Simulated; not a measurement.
# Sn2Cd2S8Li4, RPBE: a self-consistent calculation at fixed positions

Program: an electronic-structure code (development build), plane waves with its own PAW datasets. The cell is a known structure type with other elements put in, at an estimated volume, with no exact symmetry. It was generated, and needn't be a real material.

## Input

Lengths are in Å, energies in eV and positions fractional. Keys for the starting density, mixing and convergence are left out.

```yaml
crystal:
  lattice:
    - [7.96519629, -0.03640843, -0.01901834]
    - [-0.03189128, 6.84771301, -0.02131814]
    - [-0.01551151, -0.01985084, 6.53344552]
  atoms:
    - { symbol: Sn, position: [0.492507, 0.184852, 0.803893] }
    - { symbol: Sn, position: [0.996336, 0.847368, 0.304837] }
    - { symbol: Cd, position: [0.504154, 0.848724, 0.292713] }
    - { symbol: Cd, position: [0.025879, 0.16508, 0.812082] }
    - { symbol: S, position: [0.500566, 0.198951, 0.172408] }
    - { symbol: S, position: [0.990868, 0.810756, 0.649656] }
    - { symbol: S, position: [0.517936, 0.821643, 0.703025] }
    - { symbol: S, position: [0.003928, 0.142089, 0.189796] }
    - { symbol: S, position: [0.254799, 0.336631, 0.670782] }
    - { symbol: S, position: [0.230374, 0.665582, 0.175598] }
    - { symbol: S, position: [0.724895, 0.362094, 0.687863] }
    - { symbol: S, position: [0.772961, 0.679524, 0.193577] }
    - { symbol: Li, position: [0.261994, 0.32667, 0.283739] }
    - { symbol: Li, position: [0.259048, 0.668142, 0.790743] }
    - { symbol: Li, position: [0.754704, 0.326026, 0.32989] }
    - { symbol: Li, position: [0.735749, 0.668395, 0.784458] }
kpoints:
  mp_grid: { grid: [3, 3, 3], shift: [0.0, 0.0, 0.5] }
magnetization:
  spin_polarized: false
scf:
  occupations: { method: fermi_dirac }
  lower_state_search: "off"
hamiltonian:
  pseudopotentials: { kind: paw }
  xc: rpbe
basis:
  ecutwfc: 420
```

## Result

- Free energy: -36668.9004 eV per cell, -2291.8063 eV per atom (its zero depends on the PAW datasets)
- Energy extrapolated to zero smearing: -36668.9004 eV per cell
- Valence electrons: 128
- k-points at the start of the run: 14
- Spin: not polarised

Electrons near each atom are the smooth valence density's integral over a sphere (radii in Å: Sn 1.40, Cd 1.40, S 1.32, Li 1.40). The spheres may overlap, only waves up to 11 Å⁻¹ are summed, and the values aren't ionic charges.

| Atom | Electrons |
|---|---|
| Sn 1 | 12.38 |
| Sn 2 | 12.82 |
| Cd 3 | 18.69 |
| Cd 4 | 18.75 |
| S 5 | 5.43 |
| S 6 | 5.47 |
| S 7 | 5.34 |
| S 8 | 5.60 |
| S 9 | 5.49 |
| S 10 | 5.39 |
| S 11 | 5.43 |
| S 12 | 5.51 |
| Li 13 | 2.95 |
| Li 14 | 2.83 |
| Li 15 | 2.79 |
| Li 16 | 3.27 |

Long-wave Fourier components of the smooth valence density, as the integral over the cell of the density times exp(-iG·r), in electrons:

| h k l | d, Å | Re | Im |
|---|---|---|---|
| 1 0 0 | 7.965 | -0.30 | -2.07 |
| 0 1 0 | 6.847 | 25.0 | -0.67 |
| 0 0 1 | 6.533 | 0.92 | -0.89 |
| 1 -1 0 | 5.216 | 6.86 | 5.43 |
| 1 1 0 | 5.169 | -2.88 | -7.75 |
| 1 0 -1 | 5.063 | -0.20 | -10.6 |
| 1 0 1 | 5.040 | 5.02 | 5.57 |
| 0 1 -1 | 4.742 | -34.9 | -8.64 |
| 0 1 1 | 4.712 | 36.5 | -18.6 |
| 1 -1 1 | 4.080 | 3.63 | 10.2 |
| 1 -1 -1 | 4.073 | 0.42 | -6.86 |
| 1 1 -1 | 4.069 | -1.47 | -6.26 |
| 1 1 1 | 4.038 | 4.43 | 2.23 |
| 2 0 0 | 3.982 | 41.6 | -5.60 |

This state isn't known to be the ground state.
